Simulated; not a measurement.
# S2Pd2, r2SCAN: a self-consistent calculation at fixed positions

Program: an electronic-structure code (development build), plane waves with its own PAW datasets. The cell is a known structure type with other elements put in, then strained and with its atoms displaced. It was generated, and needn't be a real material.

## Input

Lengths are in Å, energies in eV and positions fractional. Keys for the starting density, mixing and convergence are left out.

```yaml
crystal:
  lattice:
    - [2.050466, 3.446272, 0.139237]
    - [-1.916712, 3.369049, 0.095496]
    - [0.057224, 0.177298, 4.97286]
  atoms:
    - { symbol: S, position: [0.332492, 0.291068, 0.243955] }
    - { symbol: S, position: [0.630902, 0.716085, 0.764172] }
    - { symbol: Pd, position: [0.91964, 0.088833, 0.021] }
    - { symbol: Pd, position: [0.979026, 0.053407, 0.457122] }
kpoints:
  mp_grid: { grid: [5, 5, 4], shift: [0.5, 0.5, 0.5] }
magnetization:
  spin_polarized: false
scf:
  occupations: { method: cold, width: 0.0178 }
  lower_state_search: "off"
hamiltonian:
  pseudopotentials: { kind: paw }
  xc: r2scan
basis:
  ecutwfc: 500
```

## Result

- Free energy: -15781.9181 eV per cell, -3945.4795 eV per atom (its zero depends on the PAW datasets)
- Energy extrapolated to zero smearing: -15781.9181 eV per cell
- Valence electrons: 48
- k-points at the start of the run: 50
- Spin: not polarised

Electrons near each atom are the smooth valence density's integral over a sphere (radii in Å: S 1.32, Pd 1.40). The spheres may overlap, only waves up to 11 Å⁻¹ are summed, and the values aren't ionic charges.

| Atom | Electrons |
|---|---|
| S 1 | 5.50 |
| S 2 | 5.20 |
| Pd 3 | 17.67 |
| Pd 4 | 17.63 |

Long-wave Fourier components of the smooth valence density, as the integral over the cell of the density times exp(-iG·r), in electrons:

| h k l | d, Å | Re | Im |
|---|---|---|---|
| 0 0 1 | 4.963 | 0.96 | -6.03 |
| 1 0 0 | 3.483 | 20.3 | 7.49 |
| 1 1 0 | 3.400 | 21.1 | -3.64 |
| 0 1 0 | 3.369 | 21.1 | -10.8 |
| 1 0 1 | 2.925 | -3.96 | -0.69 |
| 1 1 1 | 2.900 | 3.27 | -2.60 |
| 0 1 1 | 2.810 | -6.97 | -6.10 |
| 1 0 -1 | 2.782 | 1.30 | 8.52 |
| 0 1 -1 | 2.766 | 5.15 | 1.74 |
| 1 1 -1 | 2.718 | -2.22 | 5.38 |
| 0 0 2 | 2.482 | 14.4 | 2.65 |
| 1 0 2 | 2.074 | 14.6 | 6.84 |
| 1 1 2 | 2.074 | 16.2 | 0.16 |
| 0 1 2 | 2.014 | 12.6 | -3.98 |

This state isn't known to be the ground state.
